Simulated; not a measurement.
# YTe2, r2SCANh: a self-consistent calculation at fixed positions

Program: an electronic-structure code (development build), plane waves with its own PAW datasets. The cell is a known structure type with other elements put in, at an estimated volume. It was generated, and needn't be a real material.

## Input

Lengths are in Å, energies in eV and positions fractional. Keys for the starting density, mixing and convergence are left out.

```yaml
crystal:
  lattice:
    - [3.984177, 0.0, 0.0]
    - [-1.992089, 3.450399, 0.0]
    - [0.0, 0.0, 6.903162]
  atoms:
    - { symbol: "Y", position: [0.0, 0.0, 0.0] }
    - { symbol: Te, position: [0.3333, 0.6667, 0.25] }
    - { symbol: Te, position: [0.6667, 0.3333, 0.75] }
kpoints:
  mp_grid: { grid: [3, 3, 2], shift: [0, 0, 0] }
magnetization:
  spin_polarized: false
scf:
  occupations: { method: methfessel_paxton, width: 0.1297 }
hamiltonian:
  pseudopotentials: { kind: paw }
  xc: r2scanh
basis:
  ecutwfc: 500
```

## Result

The hybrid ran on the mesh above. Its free energy and density were then corrected to a 5×5×3 mesh, by adding the change that an r2SCAN run showed between the two meshes.

- Free energy: -17852.1755 eV per cell, -5950.7252 eV per atom (its zero depends on the PAW datasets)
- Valence electrons: 43
- k-points at the start of the run: 8
- Spin: not polarised

Electrons near each atom are the smooth valence density's integral over a sphere (radii in Å: Y 1.40, Te 1.40). The spheres may overlap, only waves up to 11 Å⁻¹ are summed, and the values aren't ionic charges.

| Atom | Electrons |
|---|---|
| Y 1 | 9.06 |
| Te 2 | 14.23 |
| Te 3 | 14.23 |

Long-wave Fourier components of the smooth valence density, as the integral over the cell of the density times exp(-iG·r), in electrons:

| h k l | d, Å | Re | Im |
|---|---|---|---|
| 0 0 1 | 6.903 | 9.19 | 0.00 |
| 0 0 2 | 3.452 | -14.9 | 0.00 |
| 1 -1 0 | 3.450 | -4.47 | 0.00 |
| 0 1 0 | 3.450 | -4.46 | 0.00 |
| 1 0 0 | 3.450 | -4.46 | 0.00 |
| 1 -1 1 | 3.086 | 22.1 | 0.00 |
| 1 -1 -1 | 3.086 | -11.3 | 0.00 |
| 0 1 1 | 3.086 | 22.0 | 0.00 |
| 0 1 -1 | 3.086 | -11.3 | 0.00 |
| 1 0 1 | 3.086 | -11.3 | 0.00 |
| 1 0 -1 | 3.086 | 22.0 | 0.00 |
| 1 -1 2 | 2.440 | 11.8 | 0.00 |
| 1 -1 -2 | 2.440 | 11.5 | 0.00 |
| 0 1 2 | 2.440 | 11.8 | 0.00 |

This state isn't known to be the ground state.
